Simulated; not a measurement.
# La2, r2SCAN0: a self-consistent calculation at fixed positions

Program: an electronic-structure code (development build), plane waves with its own PAW datasets. The cell is a known structure type with other elements put in, at an estimated volume. It was generated, and needn't be a real material.

## Input

Lengths are in Å, energies in eV and positions fractional. Keys for the starting density, mixing and convergence are left out.

```yaml
crystal:
  lattice:
    - [1.918028, 3.322122, 0.0]
    - [-1.918028, 3.322122, 0.0]
    - [0.0, 0.0, 6.040439]
  atoms:
    - { symbol: La, position: [0.33333, 0.33334, 0.25] }
    - { symbol: La, position: [0.66666, 0.66667, 0.75] }
kpoints:
  mp_grid: { grid: [3, 3, 2], shift: [0, 0, 0] }
magnetization:
  spin_polarized: false
scf:
  occupations: { method: fermi_dirac }
hamiltonian:
  pseudopotentials: { kind: paw }
  xc: r2scan0
basis:
  ecutwfc: 500
```

## Result

The hybrid ran on the mesh above. Its free energy and density were then corrected to a 5×5×3 mesh, by adding the change that an r2SCAN run showed between the two meshes.

- Free energy: -12528.8858 eV per cell, -6264.4429 eV per atom (its zero depends on the PAW datasets)
- Valence electrons: 22
- k-points at the start of the run: 6
- Spin: not polarised

Electrons near each atom are the smooth valence density's integral over a sphere (radii in Å: La 1.40). The spheres may overlap, only waves up to 11 Å⁻¹ are summed, and the values aren't ionic charges.

| Atom | Electrons |
|---|---|
| La 1 | 8.18 |
| La 2 | 8.18 |

Long-wave Fourier components of the smooth valence density, as its integral over the cell times exp(-iG·r), in electrons:

| h k l | d, Å | Re | Im |
|---|---|---|---|
| 0 1 0 | 3.322 | -4.59 | 0.00 |
| 1 0 0 | 3.322 | -4.59 | 0.00 |
| 1 1 0 | 3.322 | -4.59 | 0.00 |
| 0 0 2 | 3.020 | -7.76 | 0.00 |
| 0 1 1 | 2.911 | -6.38 | 0.00 |
| 0 1 -1 | 2.911 | 6.38 | 0.00 |
| 1 0 1 | 2.911 | -6.38 | 0.00 |
| 1 0 -1 | 2.911 | 6.38 | 0.00 |
| 1 1 1 | 2.911 | 6.38 | 0.00 |
| 1 1 -1 | 2.911 | -6.38 | 0.00 |
| 0 1 2 | 2.235 | 2.14 | 0.00 |
| 0 1 -2 | 2.235 | 2.14 | 0.00 |
| 1 0 2 | 2.235 | 2.14 | 0.00 |
| 1 0 -2 | 2.235 | 2.14 | 0.00 |

A later search on this cell and these settings reached a state 29 meV per atom lower, so the state above isn't the ground state.
